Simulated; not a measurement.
# Hg2Cr4Pt8, a composed functional: a self-consistent calculation at fixed positions

Program: an electronic-structure code (development build), plane waves with its own PAW datasets. The cell is a known structure type with other elements put in, at an estimated volume. It was generated, and needn't be a real material.

## Input

Lengths are in Å, energies in eV and positions fractional. Keys for the starting density, mixing and convergence are left out.

```yaml
crystal:
  lattice:
    - [0.0, 4.743283, 4.743283]
    - [4.743283, 0.0, 4.743283]
    - [4.743283, 4.743283, 0.0]
  atoms:
    - { symbol: Hg, position: [0.375, 0.375, 0.375] }
    - { symbol: Hg, position: [0.625, 0.625, 0.625] }
    - { symbol: Cr, position: [0.0, 0.0, 0.0] }
    - { symbol: Cr, position: [0.5, 0.0, 0.0] }
    - { symbol: Cr, position: [0.0, 0.0, 0.5] }
    - { symbol: Cr, position: [0.0, 0.5, 0.0] }
    - { symbol: Pt, position: [0.22968, 0.22968, 0.22968] }
    - { symbol: Pt, position: [0.18904, 0.77032, 0.77032] }
    - { symbol: Pt, position: [0.22968, 0.22968, 0.81096] }
    - { symbol: Pt, position: [0.77032, 0.18904, 0.77032] }
    - { symbol: Pt, position: [0.81096, 0.22968, 0.22968] }
    - { symbol: Pt, position: [0.77032, 0.77032, 0.77032] }
    - { symbol: Pt, position: [0.22968, 0.81096, 0.22968] }
    - { symbol: Pt, position: [0.77032, 0.77032, 0.18904] }
kpoints:
  mp_grid: { grid: [4, 4, 4], shift: [0.0, 0.0, 0.0] }
magnetization:
  spin_polarized: false
scf:
  occupations: { method: tetrahedron }
  lower_state_search: "off"
hamiltonian:
  pseudopotentials: { kind: paw }
  xc: { exchange: { slater: 0.23, rpbe: 0.77 }, correlation: lda }
basis:
  ecutwfc: 420
```

## Result

- Free energy: -141507.1335 eV per cell, -10107.6524 eV per atom (its zero depends on the PAW datasets)
- Valence electrons: 240
- k-points at the start of the run: 8
- Spin: not polarised

Electrons near each atom are the smooth valence density's integral over a sphere (radii in Å: Hg 1.40, Cr 1.40, Pt 1.40). The spheres may overlap, only waves up to 11 Å⁻¹ are summed, and the values aren't ionic charges.

| Atom | Electrons |
|---|---|
| Hg 1 | 19.35 |
| Hg 2 | 19.35 |
| Cr 3 | 15.74 |
| Cr 4 | 15.74 |
| Cr 5 | 15.74 |
| Cr 6 | 15.74 |
| Pt 7 | 17.75 |
| Pt 8 | 17.75 |
| Pt 9 | 17.75 |
| Pt 10 | 17.75 |
| Pt 11 | 17.75 |
| Pt 12 | 17.75 |
| Pt 13 | 17.75 |
| Pt 14 | 17.75 |

Long-wave Fourier components of the smooth valence density, as its integral over the cell times exp(-iG·r), in electrons:

| h k l | d, Å | Re | Im |
|---|---|---|---|
| 0 0 1 | 5.477 | 23.4 | 0.00 |
| 0 1 0 | 5.477 | 23.4 | 0.00 |
| 1 0 0 | 5.477 | 23.4 | 0.00 |
| 1 1 1 | 5.477 | -23.4 | 0.00 |
| 0 1 -1 | 3.354 | 33.3 | 0.00 |
| 1 0 -1 | 3.354 | 33.3 | 0.00 |
| 1 1 2 | 3.354 | -33.3 | 0.00 |
| 1 2 1 | 3.354 | -33.3 | 0.00 |
| 1 -1 0 | 3.354 | 33.3 | 0.00 |
| 2 1 1 | 3.354 | -33.3 | 0.00 |
| 0 1 2 | 2.860 | 29.5 | 0.00 |
| 0 2 1 | 2.860 | 29.5 | 0.00 |
| 1 0 2 | 2.860 | 29.5 | 0.00 |
| 1 1 -1 | 2.860 | -29.5 | 0.00 |

This state isn't known to be the ground state.
